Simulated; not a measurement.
# HoS3OH2, a composed functional: a self-consistent calculation at fixed positions

Program: an electronic-structure code (development build), plane waves with its own PAW datasets. The system is an isolated atom, molecule or cluster in a periodic box.

## Input

Lengths are in Å, energies in eV and positions fractional. Keys for the starting density, mixing and convergence are left out.

```yaml
crystal:
  lattice:
    - [12.709714, 0.0, 0.0]
    - [0.0, 11.862731, 0.0]
    - [0.0, 0.0, 12.588661]
  atoms:
    - { symbol: Ho, position: [0.490860181, 0.470140564, 0.463052292], spin: 4 }
    - { symbol: S, position: [0.631068421, 0.366448026, 0.383224817] }
    - { symbol: S, position: [0.357958344, 0.375061506, 0.345316645] }
    - { symbol: S, position: [0.342027716, 0.577796332, 0.549221367] }
    - { symbol: O, position: [0.620296008, 0.574044083, 0.583957975] }
    - { symbol: H, position: [0.657972284, 0.633551974, 0.563756303] }
    - { symbol: H, position: [0.642149131, 0.548728458, 0.654683355] }
kpoints:
  mp_grid: { grid: [1, 1, 1], shift: [0.0, 0.0, 0.0] }
magnetization:
  spin_polarized: true
scf:
  occupations: { method: fermi_dirac }
hamiltonian:
  pseudopotentials: { kind: paw }
  xc: { exchange: r2scan, correlation: pbe }
basis:
  ecutwfc: 500
```

## Result

- Free energy: -14646.9726 eV per cell, -2092.4247 eV per atom (its zero depends on the PAW datasets)
- Energy extrapolated to zero smearing: -14646.9637 eV per cell
- Valence electrons: 47
- k-points at the start of the run: 1
- Spin: collinear
- Total spin moment of the cell: about 5.0 μB

Electrons near each atom are the smooth valence density's integral over a sphere (radii in Å: Ho 1.40, S 1.32, O 0.95, H 0.66). The spheres may overlap, only waves up to 11 Å⁻¹ are summed, and the values aren't ionic charges. The spin moments are the program's own, from other spheres that don't overlap.

| Atom | Electrons | Spin moment, μB |
|---|---|---|
| Ho 1 | 18.90 | 3.95 |
| S 2 | 5.18 | 0.42 |
| S 3 | 5.07 | -0.50 |
| S 4 | 5.07 | 0.68 |
| O 5 | 6.10 | 0.00 |
| H 6 | 1.27 | 0.00 |
| H 7 | 1.01 | 0.00 |

Long-wave Fourier components of the smooth valence density, as its integral over the cell times exp(-iG·r), in electrons:

| h k l | d, Å | Re | Im |
|---|---|---|---|
| 1 0 0 | 12.710 | -36.2 | -0.99 |
| 0 0 1 | 12.589 | -39.1 | -7.72 |
| 0 1 0 | 11.863 | -39.4 | -6.03 |
| 1 0 1 | 8.944 | 28.5 | 6.82 |
| 1 0 -1 | 8.944 | 33.3 | -5.79 |
| 1 1 0 | 8.672 | 30.8 | 6.04 |
| 1 -1 0 | 8.672 | 31.6 | -4.19 |
| 0 1 1 | 8.633 | 24.0 | 8.62 |
| 0 1 -1 | 8.633 | 43.1 | -1.78 |
| 1 1 1 | 7.142 | -19.2 | -8.86 |
| 1 1 -1 | 7.142 | -35.8 | 0.67 |
| 1 -1 1 | 7.142 | -31.1 | -1.78 |
| 1 -1 -1 | 7.142 | -22.7 | 7.39 |
| 2 0 0 | 6.355 | 14.4 | -0.45 |

This state isn't known to be the ground state.
